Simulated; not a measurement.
# CuO2Ca2Br2, r2SCAN: a self-consistent calculation at fixed positions

Program: an electronic-structure code (development build), plane waves with its own PAW datasets. The cell is a slab in vacuum. It was generated, and needn't be a real material.

## Input

Lengths are in Å, energies in eV and positions fractional. Keys for the starting density, mixing and convergence are left out.

```yaml
crystal:
  lattice:
    - [3.791731, 0.0, 0.0]
    - [1.639048, -10.514302, 0.0]
    - [0.0, 0.0, 13.901133]
  atoms:
    - { symbol: Cu, position: [0.933345, 0.064071, 0.081728] }
    - { symbol: O, position: [0.465469, 0.069652, 0.080038] }
    - { symbol: O, position: [0.88974, 0.154517, 0.1986] }
    - { symbol: Ca, position: [0.312943, 0.30014, 0.136708] }
    - { symbol: Ca, position: [0.566572, 0.845262, 0.031485] }
    - { symbol: Br, position: [0.105994, 0.836751, 0.206815] }
    - { symbol: Br, position: [0.72977, 0.495916, 0.196622] }
kpoints:
  mp_grid: { grid: [5, 2, 1], shift: [0.5, 0.0, 0.0] }
magnetization:
  spin_polarized: false
scf:
  occupations: { method: fermi_dirac }
  lower_state_search: "off"
hamiltonian:
  pseudopotentials: { kind: paw }
  xc: r2scan
basis:
  ecutwfc: 500
```

## Result

- Free energy: -16999.3762 eV per cell, -2428.4823 eV per atom (its zero depends on the PAW datasets)
- Energy extrapolated to zero smearing: -16999.2823 eV per cell
- Valence electrons: 65
- k-points at the start of the run: 6
- Spin: not polarised

Electrons near each atom are the smooth valence density's integral over a sphere (radii in Å: Cu 1.40, O 0.95, Ca 1.40, Br 1.40). The spheres may overlap, only waves up to 11 Å⁻¹ are summed, and the values aren't ionic charges.

| Atom | Electrons |
|---|---|
| Cu 1 | 19.15 |
| O 2 | 5.65 |
| O 3 | 5.47 |
| Ca 4 | 8.34 |
| Ca 5 | 8.33 |
| Br 6 | 6.00 |
| Br 7 | 6.09 |

Long-wave Fourier components of the smooth valence density, as its integral over the cell times exp(-iG·r), in electrons:

| h k l | d, Å | Re | Im |
|---|---|---|---|
| 0 0 1 | 13.901 | 42.8 | -40.1 |
| 0 1 0 | 10.514 | 25.0 | -10.5 |
| 0 1 1 | 8.386 | 13.1 | -17.0 |
| 0 1 -1 | 8.386 | 31.4 | 3.10 |
| 0 0 2 | 6.951 | 4.08 | -42.5 |
| 0 1 2 | 5.798 | 1.89 | -15.1 |
| 0 1 -2 | 5.798 | 28.2 | 19.3 |
| 0 2 0 | 5.257 | 7.51 | -5.28 |
| 0 2 1 | 4.917 | 3.69 | -7.95 |
| 0 2 -1 | 4.917 | 10.8 | -1.95 |
| 0 0 3 | 4.634 | -11.8 | -21.2 |
| 0 1 3 | 4.240 | -3.11 | -8.97 |
| 0 1 -3 | 4.240 | 14.7 | 30.8 |
| 0 2 2 | 4.193 | -1.40 | -8.99 |

This state isn't known to be the ground state.
